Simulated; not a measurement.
# Ta4Te4Se4Ga, PBE: a self-consistent calculation at fixed positions

Program: an electronic-structure code (development build), plane waves with its own PAW datasets. The cell matches entry 4000751 of the Crystallography Open Database, at 1.030 times its volume per atom.

## Input

Lengths are in Å, energies in eV and positions fractional. Keys for the starting density, mixing and convergence are left out.

```yaml
crystal:
  lattice:
    - [0.0, 5.47473, 5.47473]
    - [5.47473, 0.0, 5.47473]
    - [5.47473, 5.47473, 0.0]
  atoms:
    - { symbol: Ta, position: [0.5985, 0.5985, 0.5985] }
    - { symbol: Ta, position: [0.2045, 0.5985, 0.5985] }
    - { symbol: Ta, position: [0.5985, 0.5985, 0.2045] }
    - { symbol: Ta, position: [0.5985, 0.2045, 0.5985] }
    - { symbol: Te, position: [0.86367, 0.86367, 0.86367] }
    - { symbol: Te, position: [0.40899, 0.86367, 0.86367] }
    - { symbol: Te, position: [0.86367, 0.86367, 0.40899] }
    - { symbol: Te, position: [0.86367, 0.40899, 0.86367] }
    - { symbol: Se, position: [0.36673, 0.36673, 0.36673] }
    - { symbol: Se, position: [0.89981, 0.36673, 0.36673] }
    - { symbol: Se, position: [0.36673, 0.36673, 0.89981] }
    - { symbol: Se, position: [0.36673, 0.89981, 0.36673] }
    - { symbol: Ga, position: [0.0, 0.0, 0.0] }
kpoints:
  mp_grid: { grid: [3, 3, 3], shift: [0.0, 0.0, 0.0] }
magnetization:
  spin_polarized: false
scf:
  occupations: { method: fermi_dirac }
  lower_state_search: "off"
hamiltonian:
  pseudopotentials: { kind: paw }
  xc: pbe
basis:
  ecutwfc: 420
```

## Result

- Free energy: -93315.8255 eV per cell, -7178.1404 eV per atom (its zero depends on the PAW datasets)
- Energy extrapolated to zero smearing: -93315.7078 eV per cell
- Valence electrons: 193
- k-points at the start of the run: 4
- Spin: not polarised

Electrons near each atom are the smooth valence density's integral over a sphere (radii in Å: Ta 1.40, Te 1.40, Se 1.40, Ga 1.40). The spheres may overlap, only waves up to 11 Å⁻¹ are summed, and the values aren't ionic charges.

| Atom | Electrons |
|---|---|
| Ta 1 | 11.17 |
| Ta 2 | 11.17 |
| Ta 3 | 11.17 |
| Ta 4 | 11.17 |
| Te 5 | 14.23 |
| Te 6 | 14.23 |
| Te 7 | 14.23 |
| Te 8 | 14.23 |
| Se 9 | 15.14 |
| Se 10 | 15.14 |
| Se 11 | 15.14 |
| Se 12 | 15.14 |
| Ga 13 | 12.15 |

Long-wave Fourier components of the smooth valence density, as its integral over the cell times exp(-iG·r), in electrons:

| h k l | d, Å | Re | Im |
|---|---|---|---|
| 0 0 1 | 6.322 | -13.6 | 8.72 |
| 0 1 0 | 6.322 | -13.6 | 8.72 |
| 1 0 0 | 6.322 | -13.6 | 8.72 |
| 1 1 1 | 6.322 | -13.6 | -8.72 |
| 0 1 1 | 5.475 | 11.5 | 0.00 |
| 1 0 1 | 5.475 | 11.5 | 0.00 |
| 1 1 0 | 5.475 | 11.5 | 0.00 |
| 0 1 -1 | 3.871 | 15.2 | 0.00 |
| 1 0 -1 | 3.871 | 15.2 | 0.00 |
| 1 1 2 | 3.871 | 15.2 | 0.00 |
| 1 -1 0 | 3.871 | 15.2 | 0.00 |
| 1 2 1 | 3.871 | 15.2 | 0.00 |
| 2 1 1 | 3.871 | 15.2 | 0.00 |
| 0 1 2 | 3.301 | 16.9 | 6.94 |

This state isn't known to be the ground state.
